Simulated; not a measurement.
# Sn4Si2Nb10, r2SCAN: a self-consistent calculation at fixed positions

Program: an electronic-structure code (development build), plane waves with its own PAW datasets. The cell is a known structure type with other elements put in, at an estimated volume. It was generated, and needn't be a real material.

## Input

Lengths are in Å, energies in eV and positions fractional. Keys for the starting density, mixing and convergence are left out.

```yaml
crystal:
  lattice:
    - [0.0, 0.0, 5.191048]
    - [5.307362, -5.307362, 2.595524]
    - [5.307362, 5.307362, -2.595524]
  atoms:
    - { symbol: Sn, position: [0.668, 0.5, 0.836] }
    - { symbol: Sn, position: [0.168, 0.164, 0.5] }
    - { symbol: Sn, position: [0.332, 0.5, 0.164] }
    - { symbol: Sn, position: [0.832, 0.836, 0.5] }
    - { symbol: Si, position: [0.25, 0.0, 0.0] }
    - { symbol: Si, position: [0.75, 0.0, 0.0] }
    - { symbol: Nb, position: [0.75, 0.5, 0.5] }
    - { symbol: Nb, position: [0.25, 0.5, 0.5] }
    - { symbol: Nb, position: [0.2204, 0.852, 0.2928] }
    - { symbol: Nb, position: [0.0724, 0.7072, 0.852] }
    - { symbol: Nb, position: [0.7796, 0.148, 0.7072] }
    - { symbol: Nb, position: [0.9276, 0.2928, 0.148] }
    - { symbol: Nb, position: [0.2796, 0.2928, 0.852] }
    - { symbol: Nb, position: [0.4276, 0.852, 0.7072] }
    - { symbol: Nb, position: [0.7204, 0.7072, 0.148] }
    - { symbol: Nb, position: [0.5724, 0.148, 0.2928] }
kpoints:
  mp_grid: { grid: [4, 3, 3], shift: [0.5, 0.5, 0.5] }
magnetization:
  spin_polarized: false
scf:
  occupations: { method: fermi_dirac }
  lower_state_search: "off"
hamiltonian:
  pseudopotentials: { kind: paw }
  xc: r2scan
basis:
  ecutwfc: 500
```

## Result

- Free energy: -71075.0280 eV per cell, -4442.1893 eV per atom (its zero depends on the PAW datasets)
- Energy extrapolated to zero smearing: -71074.8822 eV per cell
- Valence electrons: 194
- k-points at the start of the run: 12
- Spin: not polarised

Electrons near each atom are the smooth valence density's integral over a sphere (radii in Å: Sn 1.40, Si 1.40, Nb 1.40). The spheres may overlap, only waves up to 11 Å⁻¹ are summed, and the values aren't ionic charges.

| Atom | Electrons |
|---|---|
| Sn 1 | 12.67 |
| Sn 2 | 12.67 |
| Sn 3 | 12.67 |
| Sn 4 | 12.67 |
| Si 5 | 3.61 |
| Si 6 | 3.61 |
| Nb 7 | 11.50 |
| Nb 8 | 11.50 |
| Nb 9 | 11.28 |
| Nb 10 | 11.28 |
| Nb 11 | 11.28 |
| Nb 12 | 11.28 |
| Nb 13 | 11.28 |
| Nb 14 | 11.28 |
| Nb 15 | 11.28 |
| Nb 16 | 11.28 |

Long-wave Fourier components of the smooth valence density, as its integral over the cell times exp(-iG·r), in electrons:

| h k l | d, Å | Re | Im |
|---|---|---|---|
| 0 0 1 | 7.506 | -13.5 | 0.00 |
| 0 1 0 | 7.506 | -13.5 | 0.00 |
| 0 1 1 | 5.307 | -10.6 | 0.00 |
| 0 1 -1 | 5.307 | -10.6 | 0.00 |
| 0 0 2 | 3.753 | -7.89 | 0.00 |
| 0 2 0 | 3.753 | -7.89 | 0.00 |
| 1 0 1 | 3.503 | -8.05 | 0.00 |
| 1 0 -2 | 3.503 | 8.06 | 0.00 |
| 1 1 1 | 3.503 | 8.05 | 0.00 |
| 1 1 -2 | 3.503 | -8.06 | 0.00 |
| 1 2 0 | 3.503 | -8.06 | 0.00 |
| 1 2 -1 | 3.503 | 8.06 | 0.00 |
| 1 -1 0 | 3.503 | 8.05 | 0.00 |
| 1 -1 -1 | 3.503 | -8.05 | 0.00 |

This state isn't known to be the ground state.
